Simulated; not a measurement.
# CaSi4, BLYP: a self-consistent calculation at fixed positions

Program: an electronic-structure code (development build), plane waves with its own PAW datasets. The cell is a crystal's, with a point defect. It was generated, and needn't be a real material.

## Input

Lengths are in Å, energies in eV and positions fractional. Keys for the starting density, mixing and convergence are left out.

```yaml
crystal:
  lattice:
    - [5.976707, 3.278281, 0.122595]
    - [-2.058642, 3.393301, -0.0639]
    - [0.125945, -0.026944, 5.394305]
  atoms:
    - { symbol: Ca, position: [0.988213, 0.001037, 0.006989] }
    - { symbol: Si, position: [0.176867, 0.559954, 0.416345] }
    - { symbol: Si, position: [0.699571, 0.997754, 0.42724] }
    - { symbol: Si, position: [0.340174, 0.981352, 0.605464] }
    - { symbol: Si, position: [0.82435, 0.480029, 0.60429] }
kpoints:
  mp_grid: { grid: [3, 5, 4], shift: [0.5, 0.0, 0.5] }
magnetization:
  spin_polarized: false
scf:
  occupations: { method: fermi_dirac, width: 0.0348 }
  lower_state_search: "off"
hamiltonian:
  pseudopotentials: { kind: paw }
  xc: blyp
basis:
  ecutwfc: 420
```

## Result

- Free energy: -4379.2939 eV per cell, -875.8588 eV per atom (its zero depends on the PAW datasets)
- Energy extrapolated to zero smearing: -4379.2852 eV per cell
- Valence electrons: 26
- k-points at the start of the run: 30
- Spin: not polarised

Electrons near each atom are the smooth valence density's integral over a sphere (radii in Å: Ca 1.40, Si 1.40). The spheres may overlap, only waves up to 11 Å⁻¹ are summed, and the values aren't ionic charges.

| Atom | Electrons |
|---|---|
| Ca 1 | 8.38 |
| Si 2 | 3.25 |
| Si 3 | 3.30 |
| Si 4 | 3.19 |
| Si 5 | 3.33 |

Long-wave Fourier components of the smooth valence density, as its integral over the cell times exp(-iG·r), in electrons:

| h k l | d, Å | Re | Im |
|---|---|---|---|
| 1 0 0 | 6.807 | 8.64 | 0.96 |
| 0 0 1 | 5.390 | -1.18 | 0.40 |
| 1 0 1 | 4.299 | 6.83 | -0.30 |
| 1 0 -1 | 4.156 | 6.88 | 0.82 |
| 0 1 0 | 3.964 | 6.89 | 0.70 |
| 1 -1 0 | 3.491 | 2.66 | 0.54 |
| 2 0 0 | 3.404 | 2.45 | 1.42 |
| 1 1 0 | 3.363 | 4.33 | 0.59 |
| 0 1 -1 | 3.241 | 5.52 | -0.21 |
| 0 1 1 | 3.147 | 5.92 | -0.73 |
| 1 -1 1 | 2.992 | 9.54 | -0.24 |
| 2 0 1 | 2.924 | 5.85 | 0.48 |
| 1 -1 -1 | 2.872 | 5.49 | 0.72 |
| 1 1 -1 | 2.865 | 4.30 | 0.66 |

This state isn't known to be the ground state.
